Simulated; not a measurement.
# Se8CuFeI4, a composed functional: a self-consistent calculation at fixed positions

Program: an electronic-structure code (development build), plane waves with its own PAW datasets. The cell is a known structure type with other elements put in, at an estimated volume. It was generated, and needn't be a real material.

## Input

Lengths are in Å, energies in eV and positions fractional. Keys for the starting density, mixing and convergence are left out.

```yaml
crystal:
  lattice:
    - [0.0, 5.8546245, 5.8546245]
    - [5.8546245, 0.0, 5.8546245]
    - [5.8546245, 5.8546245, 0.0]
  atoms:
    - { symbol: Se, position: [0.6148, 0.6148, 0.6148] }
    - { symbol: Se, position: [0.1556, 0.6148, 0.6148] }
    - { symbol: Se, position: [0.6148, 0.6148, 0.1556] }
    - { symbol: Se, position: [0.6148, 0.1556, 0.6148] }
    - { symbol: Se, position: [0.1317, 0.1317, 0.1317] }
    - { symbol: Se, position: [0.6049, 0.1317, 0.1317] }
    - { symbol: Se, position: [0.1317, 0.1317, 0.6049] }
    - { symbol: Se, position: [0.1317, 0.6049, 0.1317] }
    - { symbol: Cu, position: [0.75, 0.75, 0.75] }
    - { symbol: Fe, position: [0.0, 0.0, 0.0] }
    - { symbol: I, position: [0.3749, 0.3749, 0.3749] }
    - { symbol: I, position: [0.8753, 0.3749, 0.3749] }
    - { symbol: I, position: [0.3749, 0.3749, 0.8753] }
    - { symbol: I, position: [0.3749, 0.8753, 0.3749] }
kpoints:
  mp_grid: { grid: [3, 3, 3], shift: [0.0, 0.0, 0.0] }
magnetization:
  spin_polarized: false
scf:
  occupations: { method: gaussian, width: 0.0945 }
  lower_state_search: "off"
hamiltonian:
  pseudopotentials: { kind: paw }
  xc: { exchange: { b88: 0.41, rpw86: 0.59 }, correlation: pbesol }
basis:
  ecutwfc: 420
```

## Result

- Free energy: -85394.2154 eV per cell, -6099.5868 eV per atom (its zero depends on the PAW datasets)
- Energy extrapolated to zero smearing: -85394.1894 eV per cell
- Valence electrons: 231
- k-points at the start of the run: 4
- Spin: not polarised

Electrons near each atom are the smooth valence density's integral over a sphere (radii in Å: Se 1.40, Cu 1.40, Fe 1.40, I 1.40). The spheres may overlap, only waves up to 11 Å⁻¹ are summed, and the values aren't ionic charges.

| Atom | Electrons |
|---|---|
| Se 1 | 14.91 |
| Se 2 | 14.91 |
| Se 3 | 14.91 |
| Se 4 | 14.91 |
| Se 5 | 14.89 |
| Se 6 | 14.89 |
| Se 7 | 14.89 |
| Se 8 | 14.89 |
| Cu 9 | 18.09 |
| Fe 10 | 15.10 |
| I 11 | 14.99 |
| I 12 | 14.99 |
| I 13 | 14.99 |
| I 14 | 14.99 |

Long-wave Fourier components of the smooth valence density, as its integral over the cell times exp(-iG·r), in electrons:

| h k l | d, Å | Re | Im |
|---|---|---|---|
| 0 0 1 | 6.760 | -12.9 | -9.75 |
| 0 1 0 | 6.760 | -12.9 | -9.75 |
| 1 0 0 | 6.760 | -12.9 | -9.75 |
| 1 1 1 | 6.760 | -12.9 | 9.75 |
| 0 1 1 | 5.855 | -0.65 | 0.00 |
| 1 0 1 | 5.855 | -0.65 | 0.00 |
| 1 1 0 | 5.855 | -0.65 | 0.00 |
| 0 1 -1 | 4.140 | 30.6 | 0.00 |
| 1 0 -1 | 4.140 | 30.6 | 0.00 |
| 1 1 2 | 4.140 | 30.6 | 0.00 |
| 1 -1 0 | 4.140 | 30.6 | 0.00 |
| 1 2 1 | 4.140 | 30.6 | 0.00 |
| 2 1 1 | 4.140 | 30.6 | 0.00 |
| 0 1 2 | 3.530 | 26.1 | -30.1 |

This state isn't known to be the ground state.
